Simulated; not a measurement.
# S4Ag4Pt, PBE: a self-consistent calculation at fixed positions

Program: an electronic-structure code (development build), plane waves with its own PAW datasets. The cell is a crystal's, with a point defect. It was generated, and needn't be a real material.

## Input

Lengths are in Å, energies in eV and positions fractional. Keys for the starting density, mixing and convergence are left out.

```yaml
crystal:
  lattice:
    - [5.762407, 3.670767, 0.256357]
    - [-1.701497, 3.290918, -0.054392]
    - [2.248642, 1.280346, 7.733481]
  atoms:
    - { symbol: S, position: [0.38777, 0.948898, 0.845151] }
    - { symbol: S, position: [0.903574, 0.492167, 0.834387] }
    - { symbol: S, position: [0.157053, 0.019981, 0.481622] }
    - { symbol: S, position: [0.657811, 0.487185, 0.485993] }
    - { symbol: Ag, position: [0.009009, 0.986651, 0.996126] }
    - { symbol: Ag, position: [0.514888, 0.481929, 0.012515] }
    - { symbol: Ag, position: [0.402378, 0.548731, 0.336326] }
    - { symbol: Ag, position: [0.885995, 0.965609, 0.347811] }
    - { symbol: Pt, position: [0.823101, 0.009236, 0.702083] }
kpoints:
  mp_grid: { grid: [3, 5, 3], shift: [0.0, 0.5, 0.5] }
magnetization:
  spin_polarized: false
scf:
  occupations: { method: cold, width: 0.2899 }
  lower_state_search: "off"
hamiltonian:
  pseudopotentials: { kind: paw }
  xc: pbe
basis:
  ecutwfc: 420
```

## Result

- Free energy: -46489.7945 eV per cell, -5165.5327 eV per atom (its zero depends on the PAW datasets)
- Energy extrapolated to zero smearing: -46489.7976 eV per cell
- Valence electrons: 118
- k-points at the start of the run: 23
- Spin: not polarised

Electrons near each atom are the smooth valence density's integral over a sphere (radii in Å: S 1.32, Ag 1.40, Pt 1.40). The spheres may overlap, only waves up to 11 Å⁻¹ are summed, and the values aren't ionic charges.

| Atom | Electrons |
|---|---|
| S 1 | 5.16 |
| S 2 | 5.57 |
| S 3 | 5.39 |
| S 4 | 5.25 |
| Ag 5 | 18.06 |
| Ag 6 | 18.08 |
| Ag 7 | 18.17 |
| Ag 8 | 18.18 |
| Pt 9 | 17.04 |

Long-wave Fourier components of the smooth valence density, as its integral over the cell times exp(-iG·r), in electrons:

| h k l | d, Å | Re | Im |
|---|---|---|---|
| 0 0 1 | 7.628 | 6.19 | -6.92 |
| 1 0 0 | 6.369 | 6.23 | 15.8 |
| 1 0 1 | 6.055 | -14.6 | 4.70 |
| 1 0 -1 | 4.211 | 8.65 | -13.4 |
| 1 0 2 | 3.944 | 2.63 | -8.87 |
| 0 0 2 | 3.814 | 10.5 | 25.5 |
| 0 1 0 | 3.688 | 12.7 | 6.42 |
| 2 0 1 | 3.397 | 36.1 | -23.9 |
| 0 1 -1 | 3.367 | -9.98 | -15.5 |
| 1 1 0 | 3.333 | 53.0 | 16.2 |
| 0 1 1 | 3.276 | 1.37 | 9.53 |
| 1 1 1 | 3.242 | 14.2 | -24.1 |
| 2 0 0 | 3.185 | 24.4 | 30.7 |
| 1 -1 0 | 3.067 | 46.8 | 15.2 |

This state isn't known to be the ground state.
